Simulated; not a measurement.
# Si2Ca2, r2SCANh: a self-consistent calculation at fixed positions

Program: an electronic-structure code (development build), plane waves with its own PAW datasets. The cell matches entry 1537395 of the Crystallography Open Database, at 0.979 times its volume per atom.

## Input

Lengths are in Å, energies in eV and positions fractional. Keys for the starting density, mixing and convergence are left out.

```yaml
crystal:
  lattice:
    - [-3.882028, 0.0, 0.0]
    - [0.0, -4.557163, 0.0]
    - [0.0, 2.278582, 5.358886]
  atoms:
    - { symbol: Si, position: [0.75, 0.07, 0.14] }
    - { symbol: Si, position: [0.25, 0.93, 0.86] }
    - { symbol: Ca, position: [0.75, 0.36, 0.72] }
    - { symbol: Ca, position: [0.25, 0.64, 0.28] }
kpoints:
  mp_grid: { grid: [3, 3, 2], shift: [0, 0, 0] }
magnetization:
  spin_polarized: false
scf:
  occupations: { method: fermi_dirac }
hamiltonian:
  pseudopotentials: { kind: paw }
  xc: r2scanh
basis:
  ecutwfc: 500
```

## Result

The hybrid ran on the mesh above. Its free energy and density were then corrected to a 5×4×4 mesh, by adding the change that an r2SCAN run showed between the two meshes.

- Free energy: -4923.5784 eV per cell, -1230.8946 eV per atom (its zero depends on the PAW datasets)
- Valence electrons: 28
- k-points at the start of the run: 8
- Spin: not polarised

Electrons near each atom are the smooth valence density's integral over a sphere (radii in Å: Si 1.40, Ca 1.40). The spheres may overlap, only waves up to 11 Å⁻¹ are summed, and the values aren't ionic charges.

| Atom | Electrons |
|---|---|
| Si 1 | 3.36 |
| Si 2 | 3.36 |
| Ca 3 | 8.45 |
| Ca 4 | 8.45 |

Long-wave Fourier components of the smooth valence density, as its integral over the cell times exp(-iG·r), in electrons:

| h k l | d, Å | Re | Im |
|---|---|---|---|
| 0 0 1 | 5.359 | 0.60 | 0.00 |
| 0 1 0 | 4.194 | -5.15 | 0.00 |
| 0 1 -1 | 4.194 | -5.15 | 0.00 |
| 1 0 1 | 3.144 | -9.26 | 0.00 |
| 1 0 -1 | 3.144 | 9.26 | 0.00 |
| 1 1 0 | 2.849 | 9.10 | 0.00 |
| 1 1 -1 | 2.849 | -9.10 | 0.00 |
| 1 -1 0 | 2.849 | -9.10 | 0.00 |
| 1 -1 1 | 2.849 | 9.10 | 0.00 |
| 0 1 1 | 2.812 | 9.69 | 0.00 |
| 0 1 -2 | 2.812 | 9.69 | 0.00 |
| 0 0 2 | 2.679 | -9.91 | 0.00 |
| 0 2 -1 | 2.279 | 8.76 | 0.00 |
| 1 1 1 | 2.277 | 4.51 | 0.00 |

This state isn't known to be the ground state.
